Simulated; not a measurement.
# Tl3La3Mg3, LDA with spin-orbit coupling: a self-consistent calculation at fixed positions

Program: an electronic-structure code (development build), plane waves with its own PAW datasets. The cell is a known structure type with other elements put in, at an estimated volume. It was generated, and needn't be a real material.

## Input

Lengths are in Å, energies in eV and positions fractional. Keys for the starting density, mixing and convergence are left out.

```yaml
crystal:
  lattice:
    - [3.839985, 6.651048, 0.0]
    - [-3.839985, 6.651048, 0.0]
    - [0.0, 0.0, 4.706469]
  atoms:
    - { symbol: Tl, position: [0.3333, 0.3334, 0.5] }
    - { symbol: Tl, position: [0.6667, 0.6666, 0.5] }
    - { symbol: Tl, position: [0.0, 0.0, 0.0] }
    - { symbol: La, position: [0.57295, 0.42705, 0.0] }
    - { symbol: La, position: [0.42705, 0.0, 0.0] }
    - { symbol: La, position: [0.0, 0.57295, 0.0] }
    - { symbol: Mg, position: [0.2437, 0.7563, 0.5] }
    - { symbol: Mg, position: [0.7563, 0.0, 0.5] }
    - { symbol: Mg, position: [0.0, 0.2437, 0.5] }
kpoints:
  mp_grid: { grid: [3, 3, 4], shift: [0.0, 0.0, 0.5] }
magnetization:
  noncollinear: true
  spin_orbit: true
scf:
  occupations: { method: fermi_dirac }
hamiltonian:
  pseudopotentials: { kind: paw_fr }
  xc: lda
basis:
  ecutwfc: 420
```

## Result

- Free energy: -57495.4328 eV per cell, -6388.3814 eV per atom (its zero depends on the PAW datasets)
- Energy extrapolated to zero smearing: -57495.3781 eV per cell
- Valence electrons: 102
- k-points at the start of the run: 8
- Spin: spinor wavefunctions, with every site's spin moment under 0.01 μB

Electrons near each atom are the smooth valence density's integral over a sphere (radii in Å: Tl 1.40, La 1.40, Mg 1.40). The spheres may overlap, only waves up to 11 Å⁻¹ are summed, and the values aren't ionic charges.

| Atom | Electrons |
|---|---|
| Tl 1 | 11.57 |
| Tl 2 | 11.57 |
| Tl 3 | 11.50 |
| La 4 | 8.21 |
| La 5 | 8.21 |
| La 6 | 8.21 |
| Mg 7 | 8.95 |
| Mg 8 | 8.95 |
| Mg 9 | 8.95 |

Long-wave Fourier components of the smooth valence density, as its integral over the cell times exp(-iG·r), in electrons:

| h k l | d, Å | Re | Im |
|---|---|---|---|
| 0 1 0 | 6.651 | 2.86 | 0.00 |
| 1 0 0 | 6.651 | 2.87 | 0.00 |
| 1 1 0 | 6.651 | 2.87 | 0.00 |
| 0 0 1 | 4.707 | -14.2 | 0.00 |
| 0 1 1 | 3.842 | 4.49 | 0.00 |
| 0 1 -1 | 3.842 | 4.49 | 0.00 |
| 1 0 1 | 3.842 | 4.48 | 0.00 |
| 1 0 -1 | 3.842 | 4.48 | 0.00 |
| 1 1 1 | 3.842 | 4.48 | 0.00 |
| 1 1 -1 | 3.842 | 4.48 | 0.00 |
| 1 -1 0 | 3.840 | 12.4 | 5.55 |
| 1 2 0 | 3.840 | 12.4 | 5.55 |
| 2 1 0 | 3.840 | 12.4 | -5.55 |
| 0 2 0 | 3.325 | 2.92 | 0.00 |

This state isn't known to be the ground state.
